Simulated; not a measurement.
# Li2O8P2Ni2, r2SCAN: a self-consistent calculation at fixed positions

Program: an electronic-structure code (development build), plane waves with its own PAW datasets. The cell is strained, with displaced atoms. It was generated, and needn't be a real material.

## Input

Lengths are in Å, energies in eV and positions fractional. Keys for the starting density, mixing and convergence are left out.

```yaml
crystal:
  lattice:
    - [2.686212, 4.050384, -0.001308]
    - [2.649838, -4.026404, -0.009359]
    - [0.012192, -0.006067, -6.107585]
  atoms:
    - { symbol: Li, position: [0.688817, 0.32015, 0.784975] }
    - { symbol: Li, position: [0.312478, 0.652812, 0.249318] }
    - { symbol: O, position: [0.214796, 0.757627, 0.980762] }
    - { symbol: O, position: [0.771538, 0.226043, 0.443993] }
    - { symbol: O, position: [0.771205, 0.262623, 0.03674] }
    - { symbol: O, position: [0.265324, 0.778975, 0.510961] }
    - { symbol: P, position: [0.33083, 0.650735, 0.765787] }
    - { symbol: P, position: [0.642748, 0.35041, 0.248656] }
    - { symbol: O, position: [0.711898, 0.780766, 0.74237] }
    - { symbol: O, position: [0.307851, 0.262885, 0.2122] }
    - { symbol: O, position: [0.751578, 0.686212, 0.245487] }
    - { symbol: O, position: [0.227547, 0.280051, 0.748049] }
    - { symbol: Ni, position: [0.027234, 0.984182, 0.956483] }
    - { symbol: Ni, position: [0.013642, 0.999695, 0.487697] }
kpoints:
  mp_grid: { grid: [4, 4, 3], shift: [0.0, 0.5, 0.5] }
magnetization:
  spin_polarized: false
scf:
  occupations: { method: fermi_dirac }
  lower_state_search: "off"
hamiltonian:
  pseudopotentials: { kind: paw }
  xc: r2scan
basis:
  ecutwfc: 500
```

## Result

- Free energy: -18170.2950 eV per cell, -1297.8782 eV per atom (its zero depends on the PAW datasets)
- Energy extrapolated to zero smearing: -18170.1512 eV per cell
- Valence electrons: 100
- k-points at the start of the run: 24
- Spin: not polarised

Electrons near each atom are the smooth valence density's integral over a sphere (radii in Å: Li 1.40, O 0.95, P 1.39, Ni 1.38). The spheres may overlap, only waves up to 11 Å⁻¹ are summed, and the values aren't ionic charges.

| Atom | Electrons |
|---|---|
| Li 1 | 3.97 |
| Li 2 | 4.33 |
| O 3 | 5.99 |
| O 4 | 5.91 |
| O 5 | 5.96 |
| O 6 | 5.76 |
| P 7 | 7.33 |
| P 8 | 9.82 |
| O 9 | 5.78 |
| O 10 | 5.95 |
| O 11 | 5.97 |
| O 12 | 5.85 |
| Ni 13 | 18.52 |
| Ni 14 | 17.80 |

Long-wave Fourier components of the smooth valence density, as its integral over the cell times exp(-iG·r), in electrons:

| h k l | d, Å | Re | Im |
|---|---|---|---|
| 0 0 1 | 6.107 | 1.68 | 0.95 |
| 1 0 0 | 4.471 | 25.6 | -3.69 |
| 0 1 0 | 4.434 | 24.4 | 0.84 |
| 1 -1 0 | 4.038 | 24.2 | -5.01 |
| 1 0 1 | 3.611 | 4.85 | 2.34 |
| 1 0 -1 | 3.604 | -4.35 | -5.63 |
| 0 1 1 | 3.596 | -7.11 | 5.11 |
| 0 1 -1 | 3.580 | 1.45 | -5.79 |
| 1 -1 -1 | 3.372 | 4.95 | -8.79 |
| 1 -1 1 | 3.365 | -6.03 | -1.12 |
| 0 0 2 | 3.054 | 17.4 | 8.72 |
| 1 1 0 | 2.668 | 31.4 | -2.56 |
| 1 0 2 | 2.524 | 27.0 | 4.73 |
| 0 1 2 | 2.520 | 27.2 | 10.6 |

This state isn't known to be the ground state.
